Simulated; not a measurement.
# SiC2, r2SCAN: a self-consistent calculation at fixed positions

Program: an electronic-structure code (development build), plane waves with its own PAW datasets. The cell is a known structure type with other elements put in, at an estimated volume. It was generated, and needn't be a real material.

## Input

Lengths are in Å, energies in eV and positions fractional. Keys for the starting density, mixing and convergence are left out.

```yaml
crystal:
  lattice:
    - [0.0, 2.741901, 2.741901]
    - [2.741901, 0.0, 2.741901]
    - [2.741901, 2.741901, 0.0]
  atoms:
    - { symbol: Si, position: [0.0, 0.0, 0.0] }
    - { symbol: C, position: [0.25, 0.25, 0.25] }
    - { symbol: C, position: [0.75, 0.75, 0.75] }
kpoints:
  mp_grid: { grid: [6, 6, 6], shift: [0.0, 0.0, 0.0] }
magnetization:
  spin_polarized: false
scf:
  occupations: { method: fermi_dirac }
  lower_state_search: "off"
hamiltonian:
  pseudopotentials: { kind: paw }
  xc: r2scan
basis:
  ecutwfc: 500
```

## Result

- Free energy: -1134.1347 eV per cell, -378.0449 eV per atom (its zero depends on the PAW datasets)
- Energy extrapolated to zero smearing: -1134.1142 eV per cell
- Valence electrons: 12
- k-points at the start of the run: 16
- Spin: not polarised

Electrons near each atom are the smooth valence density's integral over a sphere (radii in Å: Si 1.40, C 1.06). The spheres may overlap, only waves up to 11 Å⁻¹ are summed, and the values aren't ionic charges.

| Atom | Electrons |
|---|---|
| Si 1 | 3.05 |
| C 2 | 3.22 |
| C 3 | 3.22 |

Long-wave Fourier components of the smooth valence density, as its integral over the cell times exp(-iG·r), in electrons:

| h k l | d, Å | Re | Im |
|---|---|---|---|
| 0 0 1 | 3.166 | 1.08 | 0.00 |
| 0 1 0 | 3.166 | 1.08 | 0.00 |
| 1 0 0 | 3.166 | 1.08 | 0.00 |
| 1 1 1 | 3.166 | 1.08 | 0.00 |
| 0 1 1 | 2.742 | -3.29 | 0.00 |
| 1 0 1 | 2.742 | -3.29 | 0.00 |
| 1 1 0 | 2.742 | -3.29 | 0.00 |
| 0 1 -1 | 1.939 | 1.89 | 0.00 |
| 1 0 -1 | 1.939 | 1.89 | 0.00 |
| 1 1 2 | 1.939 | 1.89 | 0.00 |
| 1 -1 0 | 1.939 | 1.89 | 0.00 |
| 1 2 1 | 1.939 | 1.89 | 0.00 |
| 2 1 1 | 1.939 | 1.89 | 0.00 |
| 0 1 2 | 1.653 | -0.22 | 0.00 |

This state isn't known to be the ground state.
